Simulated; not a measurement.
# Pd2F4, r2SCAN: a self-consistent calculation at fixed positions

Program: an electronic-structure code (development build), plane waves with its own PAW datasets. The cell is a known structure type with other elements put in, at an estimated volume. It was generated, and needn't be a real material.

## Input

Lengths are in Å, energies in eV and positions fractional. Keys for the starting density, mixing and convergence are left out.

```yaml
crystal:
  lattice:
    - [5.00432255, 0.0, 0.0]
    - [0.0, 5.00432255, 0.0]
    - [0.0, 0.0, 3.28959982]
  atoms:
    - { symbol: Pd, position: [0.0, 0.0, 0.0], spin: 2.0 }
    - { symbol: Pd, position: [0.5, 0.5, 0.5], spin: 2.0 }
    - { symbol: F, position: [0.304, 0.304, 0.0] }
    - { symbol: F, position: [0.696, 0.696, 0.0] }
    - { symbol: F, position: [0.804, 0.196, 0.5] }
    - { symbol: F, position: [0.196, 0.804, 0.5] }
kpoints:
  mp_grid: { grid: [4, 4, 6], shift: [0.5, 0.5, 0.0] }
magnetization:
  spin_polarized: true
scf:
  occupations: { method: fermi_dirac, width: 0.0156 }
hamiltonian:
  pseudopotentials: { kind: paw }
  xc: r2scan
basis:
  ecutwfc: 500
```

## Result

- Free energy: -17207.3585 eV per cell, -2867.8931 eV per atom (its zero depends on the PAW datasets)
- Energy extrapolated to zero smearing: -17207.3585 eV per cell
- Valence electrons: 64
- k-points at the start of the run: 48 (the crystal's symmetry wasn't imposed)
- Spin: collinear
- Total spin moment of the cell: about 0.0 μB

Electrons near each atom are the smooth valence density's integral over a sphere (radii in Å: Pd 1.40, F 0.96). The spheres may overlap, only waves up to 11 Å⁻¹ are summed, and the values aren't ionic charges. The spin moments are the program's own, from other spheres that don't overlap.

| Atom | Electrons | Spin moment, μB |
|---|---|---|
| Pd 1 | 16.97 | -1.33 |
| Pd 2 | 16.97 | 1.33 |
| F 3 | 6.72 | 0.07 |
| F 4 | 6.72 | 0.07 |
| F 5 | 6.72 | -0.07 |
| F 6 | 6.72 | -0.07 |

Long-wave Fourier components of the smooth valence density, as its integral over the cell times exp(-iG·r), in electrons:

| h k l | d, Å | Re | Im |
|---|---|---|---|
| 1 1 0 | 3.539 | 28.2 | 0.00 |
| 1 -1 0 | 3.539 | 28.2 | 0.00 |
| 0 1 1 | 2.749 | 14.6 | 0.00 |
| 0 1 -1 | 2.749 | 14.6 | 0.00 |
| 1 0 1 | 2.749 | 14.6 | 0.00 |
| 1 0 -1 | 2.749 | 14.6 | 0.00 |
| 0 2 0 | 2.502 | 4.53 | 0.00 |
| 2 0 0 | 2.502 | 4.53 | 0.00 |
| 1 1 1 | 2.409 | -16.9 | 0.00 |
| 1 1 -1 | 2.409 | -16.9 | 0.00 |
| 1 -1 1 | 2.409 | 16.9 | 0.00 |
| 1 -1 -1 | 2.409 | 16.9 | 0.00 |
| 1 2 0 | 2.238 | 10.6 | 0.00 |
| 1 -2 0 | 2.238 | -10.6 | 0.00 |

This state isn't known to be the ground state.
